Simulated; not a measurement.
# Sm3NIn, r2SCAN: a self-consistent calculation at fixed positions

Program: an electronic-structure code (development build), plane waves with its own PAW datasets. The cell is strained, with displaced atoms. It was generated, and needn't be a real material.

## Input

Lengths are in Å, energies in eV and positions fractional. Keys for the starting density, mixing and convergence are left out.

```yaml
crystal:
  lattice:
    - [5.147471, -0.061612, 0.084408]
    - [-0.061612, 4.864997, 0.001764]
    - [0.084408, 0.001764, 5.168051]
  atoms:
    - { symbol: Sm, position: [0.539266, 0.56283, 0.028282] }
    - { symbol: Sm, position: [0.005623, 0.498053, 0.482167] }
    - { symbol: Sm, position: [0.496128, 0.968238, 0.480136] }
    - { symbol: "N", position: [0.483297, 0.510542, 0.527527] }
    - { symbol: In, position: [0.983143, 0.025899, 0.016738] }
kpoints:
  mp_grid: { grid: [4, 4, 4], shift: [0.0, 0.0, 0.0] }
magnetization:
  spin_polarized: false
scf:
  occupations: { method: fermi_dirac }
  lower_state_search: standard
hamiltonian:
  pseudopotentials: { kind: paw }
  xc: r2scan
basis:
  ecutwfc: 500
```

## Result

- Free energy: -30760.2591 eV per cell, -6152.0518 eV per atom (its zero depends on the PAW datasets)
- Energy extrapolated to zero smearing: -30760.0302 eV per cell
- Valence electrons: 66
- k-points at the start of the run: 36
- Spin: not polarised

Electrons near each atom are the smooth valence density's integral over a sphere (radii in Å: Sm 1.40, N 1.02, In 1.40). The spheres may overlap, only waves up to 11 Å⁻¹ are summed, and the values aren't ionic charges.

| Atom | Electrons |
|---|---|
| Sm 1 | 13.71 |
| Sm 2 | 13.69 |
| Sm 3 | 13.81 |
| N 4 | 4.81 |
| In 5 | 11.51 |

Long-wave Fourier components of the smooth valence density, as the integral over the cell of the density times exp(-iG·r), in electrons:

| h k l | d, Å | Re | Im |
|---|---|---|---|
| 0 0 1 | 5.166 | -6.36 | -5.54 |
| 1 0 0 | 5.144 | -6.00 | 2.96 |
| 0 1 0 | 4.864 | -5.62 | 5.61 |
| 1 0 1 | 3.706 | 3.58 | 4.74 |
| 1 0 -1 | 3.587 | 2.41 | 4.09 |
| 1 -1 0 | 3.579 | 2.35 | 6.77 |
| 0 1 1 | 3.544 | 4.31 | 0.18 |
| 0 1 -1 | 3.539 | 2.79 | 0.29 |
| 1 1 0 | 3.491 | 0.90 | -8.20 |
| 1 -1 1 | 2.972 | 29.6 | 1.07 |
| 1 1 1 | 2.924 | 25.9 | -3.24 |
| 1 -1 -1 | 2.912 | 27.9 | 0.37 |
| 1 1 -1 | 2.862 | 27.7 | -4.33 |
| 0 0 2 | 2.583 | 30.6 | -1.48 |

This state isn't known to be the ground state. Spin polarisation was switched off, and a magnetic state may lie much lower.
